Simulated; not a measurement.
# LaSn3, a composed functional: a self-consistent calculation at fixed positions

Program: an electronic-structure code (development build), plane waves with its own PAW datasets. The cell is strained, with displaced atoms. It was generated, and needn't be a real material.

## Input

Lengths are in Å, energies in eV and positions fractional. Keys for the starting density, mixing and convergence are left out.

```yaml
crystal:
  lattice:
    - [4.894579, 0.057296, -0.178613]
    - [0.057296, 4.872651, -0.040401]
    - [-0.178613, -0.040401, 4.761909]
  atoms:
    - { symbol: La, position: [0.998047, 0.010098, 0.001488] }
    - { symbol: Sn, position: [0.000159, 0.527019, 0.500122] }
    - { symbol: Sn, position: [0.506699, 0.005532, 0.505168] }
    - { symbol: Sn, position: [0.496499, 0.492246, 0.990912] }
kpoints:
  mp_grid: { grid: [4, 4, 4], shift: [0.5, 0.5, 0.5] }
magnetization:
  spin_polarized: false
scf:
  occupations: { method: gaussian, width: 0.0407 }
  lower_state_search: "off"
hamiltonian:
  pseudopotentials: { kind: paw }
  xc: { exchange: r2scan, correlation: pbesol }
basis:
  ecutwfc: 500
```

## Result

- Free energy: -24420.0385 eV per cell, -6105.0096 eV per atom (its zero depends on the PAW datasets)
- Energy extrapolated to zero smearing: -24420.0370 eV per cell
- Valence electrons: 53
- k-points at the start of the run: 32
- Spin: not polarised

Electrons near each atom are the smooth valence density's integral over a sphere (radii in Å: La 1.40, Sn 1.40). The spheres may overlap, only waves up to 11 Å⁻¹ are summed, and the values aren't ionic charges.

| Atom | Electrons |
|---|---|
| La 1 | 8.22 |
| Sn 2 | 12.20 |
| Sn 3 | 12.20 |
| Sn 4 | 12.18 |

Long-wave Fourier components of the smooth valence density, as the integral over the cell of the density times exp(-iG·r), in electrons:

| h k l | d, Å | Re | Im |
|---|---|---|---|
| 1 0 0 | 4.883 | -3.93 | 0.30 |
| 0 1 0 | 4.871 | -3.79 | 0.49 |
| 0 0 1 | 4.752 | -4.01 | 0.92 |
| 1 0 -1 | 3.538 | -4.18 | 0.35 |
| 1 1 0 | 3.488 | -4.12 | 2.67 |
| 0 1 -1 | 3.428 | -4.39 | -1.69 |
| 1 -1 0 | 3.411 | -4.20 | -1.33 |
| 0 1 1 | 3.375 | -4.37 | -2.20 |
| 1 0 1 | 3.287 | -4.39 | -1.31 |
| 1 1 -1 | 2.901 | 27.3 | -1.74 |
| 1 -1 -1 | 2.826 | 26.5 | 1.15 |
| 1 1 1 | 2.730 | 25.4 | -1.33 |
| 1 -1 1 | 2.719 | 25.4 | 1.39 |
| 2 0 0 | 2.442 | 22.4 | -0.22 |

This state isn't known to be the ground state.
